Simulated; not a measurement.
# In8MnCs3, PBE: a self-consistent calculation at fixed positions

Program: an electronic-structure code (development build), plane waves with its own PAW datasets. The cell is a crystal's, with a point defect. It was generated, and needn't be a real material.

## Input

Lengths are in Å, energies in eV and positions fractional. Keys for the starting density, mixing and convergence are left out.

```yaml
crystal:
  lattice:
    - [-0.052562, 6.842651, 0.129942]
    - [7.133526, -0.052562, -0.120779]
    - [3.684476, 3.240126, -8.10739]
  atoms:
    - { symbol: In, position: [0.605492, 0.278127, 0.787528] }
    - { symbol: In, position: [0.695685, 0.390657, 0.214739] }
    - { symbol: In, position: [0.642449, 0.961061, 0.784593] }
    - { symbol: In, position: [0.100686, 0.39483, 0.194021] }
    - { symbol: In, position: [0.471203, 0.499455, 0.007039] }
    - { symbol: In, position: [0.794877, 0.53292, 0.471646] }
    - { symbol: Mn, position: [0.44907, 0.216104, 0.560347] }
    - { symbol: In, position: [0.748307, 0.940338, 0.51954] }
    - { symbol: In, position: [0.024145, 0.207967, 0.555722] }
    - { symbol: Cs, position: [0.129513, 0.645053, 0.755512] }
    - { symbol: Cs, position: [0.377142, 0.880864, 0.257717] }
    - { symbol: Cs, position: [0.016422, 0.015668, 0.005045] }
kpoints:
  mp_grid: { grid: [3, 3, 3], shift: [0.0, 0.5, 0.0] }
magnetization:
  spin_polarized: false
scf:
  occupations: { method: fermi_dirac }
  lower_state_search: "off"
hamiltonian:
  pseudopotentials: { kind: paw }
  xc: pbe
basis:
  ecutwfc: 420
```

## Result

- Free energy: -65688.7379 eV per cell, -5474.0615 eV per atom (its zero depends on the PAW datasets)
- Energy extrapolated to zero smearing: -65688.5352 eV per cell
- Valence electrons: 146
- k-points at the start of the run: 14
- Spin: not polarised

Electrons near each atom are the smooth valence density's integral over a sphere (radii in Å: In 1.40, Mn 1.40, Cs 1.40). The spheres may overlap, only waves up to 11 Å⁻¹ are summed, and the values aren't ionic charges.

| Atom | Electrons |
|---|---|
| In 1 | 11.79 |
| In 2 | 11.50 |
| In 3 | 11.91 |
| In 4 | 11.62 |
| In 5 | 11.60 |
| In 6 | 11.52 |
| Mn 7 | 14.10 |
| In 8 | 11.57 |
| In 9 | 11.56 |
| Cs 10 | 6.70 |
| Cs 11 | 6.69 |
| Cs 12 | 6.70 |

Long-wave Fourier components of the smooth valence density, as its integral over the cell times exp(-iG·r), in electrons:

| h k l | d, Å | Re | Im |
|---|---|---|---|
| 0 0 1 | 8.104 | -16.6 | 8.35 |
| 0 1 1 | 6.610 | -10.7 | 32.0 |
| 0 1 0 | 6.445 | -7.20 | -31.2 |
| 1 0 0 | 6.387 | -14.1 | 23.6 |
| 1 0 1 | 6.217 | -15.1 | -27.5 |
| 1 -1 0 | 4.970 | -2.49 | -2.49 |
| 1 1 1 | 4.901 | -5.06 | 1.07 |
| 0 1 2 | 4.379 | -14.1 | 1.13 |
| 1 -1 -1 | 4.337 | 4.71 | 7.30 |
| 1 0 -1 | 4.319 | 1.17 | -1.12 |
| 0 1 -1 | 4.237 | -14.5 | -11.4 |
| 1 1 0 | 4.200 | -0.48 | 9.22 |
| 1 1 2 | 4.187 | 1.40 | 0.08 |
| 1 0 2 | 4.164 | -3.86 | -3.49 |

This state isn't known to be the ground state.
